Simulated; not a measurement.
# STm, a composed functional: a self-consistent calculation at fixed positions

Program: an electronic-structure code (development build), plane waves with its own PAW datasets. The cell is a known structure type with other elements put in, at an estimated volume. It was generated, and needn't be a real material.

## Input

Lengths are in Å, energies in eV and positions fractional. Keys for the starting density, mixing and convergence are left out.

```yaml
crystal:
  lattice:
    - [0.0, 2.735249, 2.735249]
    - [2.735249, 0.0, 2.735249]
    - [2.735249, 2.735249, 0.0]
  atoms:
    - { symbol: S, position: [0.0, 0.0, 0.0] }
    - { symbol: Tm, position: [0.5, 0.5, 0.5] }
kpoints:
  mp_grid: { grid: [6, 6, 6], shift: [0.0, 0.0, 0.0] }
magnetization:
  spin_polarized: false
scf:
  occupations: { method: fermi_dirac }
  lower_state_search: standard
hamiltonian:
  pseudopotentials: { kind: paw }
  xc: { exchange: r2scan, correlation: pbesol }
basis:
  ecutwfc: 500
```

## Result

- Free energy: -13847.0332 eV per cell, -6923.5166 eV per atom (its zero depends on the PAW datasets)
- Energy extrapolated to zero smearing: -13846.8976 eV per cell
- Valence electrons: 29
- k-points at the start of the run: 112 (the crystal's symmetry wasn't imposed)
- Spin: not polarised

Electrons near each atom are the smooth valence density's integral over a sphere (radii in Å: S 1.32, Tm 1.40). The spheres may overlap, only waves up to 11 Å⁻¹ are summed, and the values aren't ionic charges.

| Atom | Electrons |
|---|---|
| S 1 | 5.57 |
| Tm 2 | 21.02 |

Long-wave Fourier components of the smooth valence density, as its integral over the cell times exp(-iG·r), in electrons:

| h k l | d, Å | Re | Im |
|---|---|---|---|
| 0 1 0 | 3.158 | -13.3 | 0.00 |
| 1 0 0 | 3.158 | -13.3 | 0.00 |
| 0 0 1 | 3.158 | -13.3 | 0.00 |
| 1 1 1 | 3.158 | -13.3 | 0.00 |
| 0 1 1 | 2.735 | 17.3 | 0.00 |
| 1 0 1 | 2.735 | 17.3 | 0.00 |
| 1 1 0 | 2.735 | 17.3 | 0.00 |
| 1 -1 0 | 1.934 | 11.9 | 0.00 |
| 0 1 -1 | 1.934 | 11.9 | 0.00 |
| 1 0 -1 | 1.934 | 11.9 | 0.00 |
| 1 2 1 | 1.934 | 11.9 | 0.00 |
| 2 1 1 | 1.934 | 11.9 | 0.00 |
| 1 1 2 | 1.934 | 11.9 | 0.00 |
| 0 2 1 | 1.649 | -9.28 | 0.00 |

This state isn't known to be the ground state.
